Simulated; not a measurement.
# As2Mn2O7, a composed functional: a self-consistent calculation at fixed positions

Program: an electronic-structure code (development build), plane waves with its own PAW datasets. The cell is strained, with displaced atoms. It was generated, and needn't be a real material.

## Input

Lengths are in Å, energies in eV and positions fractional. Keys for the starting density, mixing and convergence are left out.

```yaml
crystal:
  lattice:
    - [3.487362, 4.513776, -0.180126]
    - [3.404521, -4.449958, 0.088094]
    - [1.144076, 0.153439, -4.807572]
  atoms:
    - { symbol: As, position: [0.762808, 0.787721, 0.46347] }
    - { symbol: As, position: [0.231018, 0.24668, 0.597114] }
    - { symbol: Mn, position: [0.687209, 0.307236, 0.014404] }
    - { symbol: Mn, position: [0.314273, 0.704052, 0.002527] }
    - { symbol: O, position: [0.609772, 0.60874, 0.725355] }
    - { symbol: O, position: [0.382285, 0.421967, 0.276489] }
    - { symbol: O, position: [0.992139, 0.02827, 0.448767] }
    - { symbol: O, position: [0.610344, 0.928266, 0.226734] }
    - { symbol: O, position: [0.076493, 0.383759, 0.77862] }
    - { symbol: O, position: [0.399021, 0.087295, 0.759575] }
    - { symbol: O, position: [0.923254, 0.615268, 0.196256] }
kpoints:
  mp_grid: { grid: [4, 4, 4], shift: [0.5, 0.5, 0.5] }
magnetization:
  spin_polarized: false
scf:
  occupations: { method: fermi_dirac, width: 0.1081 }
  lower_state_search: "off"
hamiltonian:
  pseudopotentials: { kind: paw }
  xc: { exchange: b88, correlation: vwn5 }
total_charge: -1
basis:
  ecutwfc: 420
```

## Result

- Free energy: -21690.0776 eV per cell, -1971.8252 eV per atom (its zero depends on the PAW datasets)
- Energy extrapolated to zero smearing: -21689.8555 eV per cell
- Valence electrons: 103
- k-points at the start of the run: 32
- Spin: not polarised

Electrons near each atom are the smooth valence density's integral over a sphere (radii in Å: As 1.40, Mn 1.40, O 0.95). The spheres may overlap, only waves up to 11 Å⁻¹ are summed, and the values aren't ionic charges.

| Atom | Electrons |
|---|---|
| As 1 | 17.01 |
| As 2 | 16.79 |
| Mn 3 | 14.11 |
| Mn 4 | 14.18 |
| O 5 | 6.06 |
| O 6 | 5.80 |
| O 7 | 5.97 |
| O 8 | 5.69 |
| O 9 | 6.00 |
| O 10 | 5.75 |
| O 11 | 5.64 |

Long-wave Fourier components of the smooth valence density, as its integral over the cell times exp(-iG·r), in electrons:

| h k l | d, Å | Re | Im |
|---|---|---|---|
| 1 0 0 | 5.365 | -9.38 | 0.44 |
| 0 1 0 | 5.346 | -7.36 | -0.65 |
| 0 0 1 | 4.785 | 0.46 | 1.21 |
| 1 -1 0 | 4.475 | 12.6 | 4.84 |
| 1 0 1 | 4.070 | 0.94 | -2.10 |
| 0 1 1 | 3.887 | -0.92 | -1.07 |
| 1 -1 1 | 3.370 | -41.4 | -1.19 |
| 1 1 0 | 3.342 | -9.75 | 0.78 |
| 0 1 -1 | 3.312 | -26.3 | 1.68 |
| 1 0 -1 | 3.220 | -24.9 | -0.42 |
| 1 -1 -1 | 3.176 | -41.8 | -7.46 |
| 1 1 1 | 3.120 | 44.5 | -8.98 |
| 2 -1 0 | 2.728 | 16.4 | 1.09 |
| 1 -2 0 | 2.721 | 14.1 | 1.80 |

This state isn't known to be the ground state.
